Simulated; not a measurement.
# Re4Ga4Si4, PBE: a self-consistent calculation at fixed positions

Program: an electronic-structure code (development build), plane waves with its own PAW datasets. The cell is strained, with displaced atoms. It was generated, and needn't be a real material.

## Input

Lengths are in Å, energies in eV and positions fractional. Keys for the starting density, mixing and convergence are left out.

```yaml
crystal:
  lattice:
    - [6.279328, -0.002911, 0.000556]
    - [-0.001456, 3.137914, 0.004902]
    - [0.000701, 0.012359, 7.898628]
  atoms:
    - { symbol: Re, position: [0.375618, 0.695707, 0.746074] }
    - { symbol: Re, position: [0.870898, 0.735471, 0.724685] }
    - { symbol: Re, position: [0.113805, 0.265188, 0.242962] }
    - { symbol: Re, position: [0.631182, 0.282151, 0.266167] }
    - { symbol: Ga, position: [0.117158, 0.209399, 0.911176] }
    - { symbol: Ga, position: [0.593598, 0.230196, 0.923006] }
    - { symbol: Ga, position: [0.393678, 0.766842, 0.090471] }
    - { symbol: Ga, position: [0.889229, 0.778293, 0.075205] }
    - { symbol: Si, position: [0.372018, 0.735418, 0.424244] }
    - { symbol: Si, position: [0.886084, 0.721613, 0.41534] }
    - { symbol: Si, position: [0.089764, 0.186725, 0.598711] }
    - { symbol: Si, position: [0.633749, 0.274687, 0.585706] }
kpoints:
  mp_grid: { grid: [3, 6, 3], shift: [0.0, 0.5, 0.5] }
magnetization:
  spin_polarized: false
scf:
  occupations: { method: fermi_dirac }
  lower_state_search: "off"
hamiltonian:
  pseudopotentials: { kind: paw }
  xc: pbe
basis:
  ecutwfc: 420
```

## Result

- Free energy: -61148.0480 eV per cell, -5095.6707 eV per atom (its zero depends on the PAW datasets)
- Energy extrapolated to zero smearing: -61148.0383 eV per cell
- Valence electrons: 128
- k-points at the start of the run: 27
- Spin: not polarised

Electrons near each atom are the smooth valence density's integral over a sphere (radii in Å: Re 1.40, Ga 1.40, Si 1.40). The spheres may overlap, only waves up to 11 Å⁻¹ are summed, and the values aren't ionic charges.

| Atom | Electrons |
|---|---|
| Re 1 | 14.05 |
| Re 2 | 14.31 |
| Re 3 | 14.01 |
| Re 4 | 14.04 |
| Ga 5 | 12.77 |
| Ga 6 | 12.75 |
| Ga 7 | 12.78 |
| Ga 8 | 12.77 |
| Si 9 | 3.80 |
| Si 10 | 4.20 |
| Si 11 | 4.29 |
| Si 12 | 4.19 |

Long-wave Fourier components of the smooth valence density, as its integral over the cell times exp(-iG·r), in electrons:

| h k l | d, Å | Re | Im |
|---|---|---|---|
| 0 0 1 | 7.899 | 27.6 | 0.33 |
| 1 0 0 | 6.279 | 0.15 | 0.62 |
| 1 0 1 | 4.916 | 0.02 | -3.30 |
| 1 0 -1 | 4.915 | -2.42 | -2.87 |
| 0 0 2 | 3.949 | -16.7 | -2.89 |
| 1 0 2 | 3.343 | 0.43 | -2.15 |
| 1 0 -2 | 3.343 | -1.80 | 4.05 |
| 2 0 0 | 3.140 | 9.13 | 0.60 |
| 0 1 0 | 3.138 | -0.28 | -0.03 |
| 0 1 1 | 2.919 | -6.29 | -1.27 |
| 2 0 1 | 2.918 | -5.84 | -1.35 |
| 2 0 -1 | 2.917 | 19.5 | -0.40 |
| 0 1 -1 | 2.913 | 17.3 | -0.77 |
| 1 -1 0 | 2.808 | 4.12 | -0.31 |

This state isn't known to be the ground state.
